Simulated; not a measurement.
# Ru2N4, a composed functional: a self-consistent calculation at fixed positions

Program: an electronic-structure code (development build), plane waves with its own PAW datasets. The cell is a known structure type with other elements put in, then strained and with its atoms displaced. It was generated, and needn't be a real material.

## Input

Lengths are in Å, energies in eV and positions fractional. Keys for the starting density, mixing and convergence are left out.

```yaml
crystal:
  lattice:
    - [4.522003, -0.009521, 0.007334]
    - [-0.010846, 5.151088, 0.020272]
    - [0.004011, 0.009732, 2.471802]
  atoms:
    - { symbol: Ru, position: [0.991035, 4.0e-05, 0.01568] }
    - { symbol: Ru, position: [0.505091, 0.491702, 0.471346] }
    - { symbol: "N", position: [0.164732, 0.370546, 0.010701] }
    - { symbol: "N", position: [0.819267, 0.648996, 0.979178] }
    - { symbol: "N", position: [0.668888, 0.130651, 0.503613] }
    - { symbol: "N", position: [0.329762, 0.863778, 0.48759] }
kpoints:
  mp_grid: { grid: [4, 4, 7], shift: [0.0, 0.0, 0.0] }
magnetization:
  spin_polarized: false
scf:
  occupations: { method: fermi_dirac }
  lower_state_search: "off"
hamiltonian:
  pseudopotentials: { kind: paw }
  xc: { exchange: r2scan, correlation: pbe }
basis:
  ecutwfc: 500
```

## Result

- Free energy: -13314.3370 eV per cell, -2219.0562 eV per atom (its zero depends on the PAW datasets)
- Energy extrapolated to zero smearing: -13314.3080 eV per cell
- Valence electrons: 52
- k-points at the start of the run: 58
- Spin: not polarised

Electrons near each atom are the smooth valence density's integral over a sphere (radii in Å: Ru 1.40, N 1.02). The spheres may overlap, only waves up to 11 Å⁻¹ are summed, and the values aren't ionic charges.

| Atom | Electrons |
|---|---|
| Ru 1 | 15.96 |
| Ru 2 | 15.90 |
| N 3 | 4.74 |
| N 4 | 4.80 |
| N 5 | 4.82 |
| N 6 | 4.70 |

Long-wave Fourier components of the smooth valence density, as its integral over the cell times exp(-iG·r), in electrons:

| h k l | d, Å | Re | Im |
|---|---|---|---|
| 0 1 0 | 5.151 | 0.25 | -0.25 |
| 1 0 0 | 4.522 | -0.15 | 1.28 |
| 1 -1 0 | 3.405 | 16.7 | 0.12 |
| 1 1 0 | 3.391 | 16.3 | 0.95 |
| 0 2 0 | 2.575 | 14.6 | 0.94 |
| 0 0 1 | 2.472 | 0.08 | -2.16 |
| 2 0 0 | 2.261 | 8.49 | 0.04 |
| 1 -2 0 | 2.242 | -8.28 | 0.63 |
| 0 1 1 | 2.235 | 7.10 | 0.86 |
| 1 2 0 | 2.234 | 8.07 | -0.19 |
| 0 1 -1 | 2.222 | 7.53 | 0.08 |
| 1 0 1 | 2.172 | 16.8 | 0.89 |
| 1 0 -1 | 2.166 | 17.8 | -0.38 |
| 2 -1 0 | 2.074 | 5.39 | 2.07 |

This state isn't known to be the ground state.
